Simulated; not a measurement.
# Ru3LuB2, LDA with spin-orbit coupling: a self-consistent calculation at fixed positions

Program: an electronic-structure code (development build), plane waves with its own PAW datasets. The cell is strained, with displaced atoms. It was generated, and needn't be a real material.

## Input

Lengths are in Å, energies in eV and positions fractional. Keys for the starting density, mixing and convergence are left out.

```yaml
crystal:
  lattice:
    - [2.828089, 4.654285, -0.038306]
    - [-2.731447, 4.598489, -0.063887]
    - [0.014185, -0.032717, 2.993192]
  atoms:
    - { symbol: Ru, position: [0.492465, 0.468693, 0.526783], spin: 2, spin_axis: [0.00474, -0.01093, 0.99993] }
    - { symbol: Ru, position: [0.507066, 0.988085, 0.478595], spin: 2, spin_axis: [0.00474, -0.01093, 0.99993] }
    - { symbol: Ru, position: [0.020183, 0.446864, 0.526648], spin: 2, spin_axis: [0.00474, -0.01093, 0.99993] }
    - { symbol: Lu, position: [0.956365, 0.99648, 0.999586] }
    - { symbol: B, position: [0.288237, 0.366037, 0.987099] }
    - { symbol: B, position: [0.667887, 0.722178, 0.880235] }
kpoints:
  mp_grid: { grid: [4, 4, 6], shift: [0.5, 0.5, 0.0] }
magnetization:
  noncollinear: true
  spin_orbit: true
scf:
  occupations: { method: fermi_dirac, width: 0.0991 }
hamiltonian:
  pseudopotentials: { kind: paw_fr }
  xc: lda
basis:
  ecutwfc: 420
```

## Result

- Free energy: -32089.1942 eV per cell, -5348.1990 eV per atom (its zero depends on the PAW datasets)
- Energy extrapolated to zero smearing: -32089.1288 eV per cell
- Valence electrons: 79
- k-points at the start of the run: 96
- Spin: spinor wavefunctions, with every site's spin moment under 0.01 μB

Electrons near each atom are the smooth valence density's integral over a sphere (radii in Å: Ru 1.40, Lu 1.40, B 1.15). The spheres may overlap, only waves up to 11 Å⁻¹ are summed, and the values aren't ionic charges.

| Atom | Electrons |
|---|---|
| Ru 1 | 15.56 |
| Ru 2 | 15.86 |
| Ru 3 | 15.78 |
| Lu 4 | 23.06 |
| B 5 | 3.57 |
| B 6 | 3.60 |

Long-wave Fourier components of the smooth valence density, as its integral over the cell times exp(-iG·r), in electrons:

| h k l | d, Å | Re | Im |
|---|---|---|---|
| 1 0 0 | 4.808 | 5.64 | 3.83 |
| 0 1 0 | 4.721 | 7.19 | -4.80 |
| 1 1 0 | 4.625 | 4.20 | 6.61 |
| 0 0 1 | 2.993 | -9.03 | 3.16 |
| 1 -1 0 | 2.779 | 9.93 | 8.99 |
| 2 1 0 | 2.720 | 7.30 | 5.35 |
| 1 2 0 | 2.673 | 8.11 | 3.80 |
| 0 1 -1 | 2.550 | 21.9 | 7.77 |
| 1 0 -1 | 2.544 | 22.6 | 4.12 |
| 1 1 -1 | 2.538 | 21.4 | 4.37 |
| 1 0 1 | 2.537 | 22.0 | 5.55 |
| 0 1 1 | 2.506 | 21.8 | 0.04 |
| 1 1 1 | 2.487 | 21.6 | 5.17 |
| 2 0 0 | 2.404 | 33.7 | 5.39 |

This state isn't known to be the ground state.
